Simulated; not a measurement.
# BrCl6Cs2, LDA with spin-orbit coupling: a self-consistent calculation at fixed positions

Program: an electronic-structure code (development build), plane waves with its own PAW datasets. The cell is a known structure type with other elements put in, at an estimated volume. It was generated, and needn't be a real material.

## Input

Lengths are in Å, energies in eV and positions fractional. Keys for the starting density, mixing and convergence are left out.

```yaml
crystal:
  lattice:
    - [0.0, 5.275983, 5.275983]
    - [5.275983, 0.0, 5.275983]
    - [5.275983, 5.275983, 0.0]
  atoms:
    - { symbol: Br, position: [0.0, 0.0, 0.0] }
    - { symbol: Cl, position: [0.76322, 0.23678, 0.23678] }
    - { symbol: Cl, position: [0.23678, 0.76322, 0.23678] }
    - { symbol: Cl, position: [0.23678, 0.76322, 0.76322] }
    - { symbol: Cl, position: [0.76322, 0.23678, 0.76322] }
    - { symbol: Cl, position: [0.23678, 0.23678, 0.76322] }
    - { symbol: Cl, position: [0.76322, 0.76322, 0.23678] }
    - { symbol: Cs, position: [0.25, 0.25, 0.25] }
    - { symbol: Cs, position: [0.75, 0.75, 0.75] }
kpoints:
  mp_grid: { grid: [3, 3, 3], shift: [0.0, 0.0, 0.0] }
magnetization:
  noncollinear: true
  spin_orbit: true
scf:
  occupations: { method: fermi_dirac, width: 0.0131 }
hamiltonian:
  pseudopotentials: { kind: paw_fr }
  xc: lda
total_charge: 1
basis:
  ecutwfc: 420
```

## Result

- Free energy: -19986.1751 eV per cell, -2220.6861 eV per atom (its zero depends on the PAW datasets)
- Energy extrapolated to zero smearing: -19986.1751 eV per cell
- Valence electrons: 66
- k-points at the start of the run: 4
- Spin: spinor wavefunctions, with every site's spin moment under 0.01 μB

Electrons near each atom are the smooth valence density's integral over a sphere (radii in Å: Br 1.40, Cl 1.28, Cs 1.40). The spheres may overlap, only waves up to 11 Å⁻¹ are summed, and the values aren't ionic charges.

| Atom | Electrons |
|---|---|
| Br 1 | 5.75 |
| Cl 2 | 6.00 |
| Cl 3 | 6.00 |
| Cl 4 | 6.00 |
| Cl 5 | 6.00 |
| Cl 6 | 6.00 |
| Cl 7 | 6.00 |
| Cs 8 | 6.63 |
| Cs 9 | 6.63 |

Long-wave Fourier components of the smooth valence density, as its integral over the cell times exp(-iG·r), in electrons:

| h k l | d, Å | Re | Im |
|---|---|---|---|
| 0 0 1 | 6.092 | 8.27 | 0.00 |
| 0 1 0 | 6.092 | 8.27 | 0.00 |
| 1 0 0 | 6.092 | 8.27 | 0.00 |
| 1 1 1 | 6.092 | 8.27 | 0.00 |
| 0 1 1 | 5.276 | 3.96 | 0.00 |
| 1 0 1 | 5.276 | 3.96 | 0.00 |
| 1 1 0 | 5.276 | 3.96 | 0.00 |
| 1 1 2 | 3.731 | 3.32 | 0.00 |
| 1 2 1 | 3.731 | 3.32 | 0.00 |
| 1 -1 0 | 3.731 | 3.32 | 0.00 |
| 2 1 1 | 3.731 | 3.32 | 0.00 |
| 0 1 -1 | 3.731 | 3.32 | 0.00 |
| 1 0 -1 | 3.731 | 3.32 | 0.00 |
| 1 2 0 | 3.182 | 2.16 | 0.00 |

This state isn't known to be the ground state.
